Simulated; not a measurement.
# Ti4O6, r2SCAN +U: a self-consistent calculation at fixed positions

Program: an electronic-structure code (development build), plane waves with its own PAW datasets. The cell is strained, with displaced atoms. It was generated, and needn't be a real material.

## Input

Lengths are in Å, energies in eV and positions fractional. Keys for the starting density, mixing and convergence are left out.

```yaml
crystal:
  lattice:
    - [5.41337793, -0.0009829, 0.001419]
    - [2.96097416, 4.52717526, -4.584e-05]
    - [2.96261696, 1.59987257, 4.2352065]
  atoms:
    - { symbol: Ti, position: [0.09999346, 0.1040968, 0.09206497], spin: 1.0 }
    - { symbol: Ti, position: [0.40525735, 0.39232985, 0.39695792], spin: 1.0 }
    - { symbol: Ti, position: [0.90092832, 0.90564335, 0.88574949], spin: 1.0 }
    - { symbol: Ti, position: [0.59068859, 0.60089362, 0.59745826], spin: 1.0 }
    - { symbol: O, position: [0.70018516, 0.79702214, 0.24790134], spin: 0.0 }
    - { symbol: O, position: [0.24378236, 0.70153755, 0.79946606], spin: 0.0 }
    - { symbol: O, position: [0.79313985, 0.26466663, 0.70039832], spin: 0.0 }
    - { symbol: O, position: [0.29953338, 0.20023924, 0.74180189], spin: 0.0 }
    - { symbol: O, position: [0.74604285, 0.29176364, 0.20561937], spin: 0.0 }
    - { symbol: O, position: [0.20957493, 0.74215882, 0.2939519], spin: 0.0 }
kpoints:
  mp_grid: { grid: [4, 4, 4], shift: [0.0, 0.5, 0.5] }
magnetization:
  spin_polarized: true
scf:
  occupations: { method: fermi_dirac }
hamiltonian:
  pseudopotentials: { kind: paw }
  xc: r2scan
  hubbard:
    projectors: all-electron-ortho-atomic
    sites: [{ species: Ti, l: d, u_eff: 1.0 }]
basis:
  ecutwfc: 500
```

## Result

- Free energy: -13408.6564 eV per cell, -1340.8656 eV per atom (its zero depends on the PAW datasets)
- Energy extrapolated to zero smearing: -13408.6503 eV per cell
- Valence electrons: 84
- k-points at the start of the run: 32
- Spin: collinear
- Total spin moment of the cell: about 0.0 μB

Electrons near each atom are the smooth valence density's integral over a sphere (radii in Å: Ti 1.40, O 0.95). The spheres may overlap, only waves up to 11 Å⁻¹ are summed, and the values aren't ionic charges. The spin moments are the program's own, from other spheres that don't overlap.

| Atom | Electrons | Spin moment, μB |
|---|---|---|
| Ti 1 | 15.37 | -0.13 |
| Ti 2 | 16.09 | 0.10 |
| Ti 3 | 15.43 | 0.13 |
| Ti 4 | 15.98 | -0.10 |
| O 5 | 6.36 | 0.00 |
| O 6 | 6.49 | 0.00 |
| O 7 | 6.48 | 0.00 |
| O 8 | 6.49 | 0.00 |
| O 9 | 6.51 | 0.00 |
| O 10 | 6.36 | 0.00 |

Long-wave Fourier components of the smooth valence density, as its integral over the cell times exp(-iG·r), in electrons:

| h k l | d, Å | Re | Im |
|---|---|---|---|
| 1 1 1 | 4.522 | 0.10 | 0.06 |
| 1 0 0 | 4.237 | -0.90 | -0.25 |
| 0 1 0 | 4.236 | -0.23 | -0.74 |
| 0 0 1 | 4.235 | -0.46 | 0.60 |
| 1 0 1 | 3.728 | 20.2 | 0.90 |
| 1 1 0 | 3.725 | 20.1 | 0.15 |
| 0 1 1 | 3.724 | 19.2 | 0.68 |
| 2 1 1 | 2.700 | -28.9 | -0.61 |
| 1 1 2 | 2.699 | -29.5 | -1.47 |
| 1 2 1 | 2.698 | -29.5 | -2.02 |
| 1 -1 0 | 2.575 | 16.9 | 0.00 |
| 0 1 -1 | 2.574 | 17.5 | -0.50 |
| 1 0 -1 | 2.574 | 17.5 | -1.32 |
| 2 1 2 | 2.319 | 0.05 | -0.29 |

This state isn't known to be the ground state.
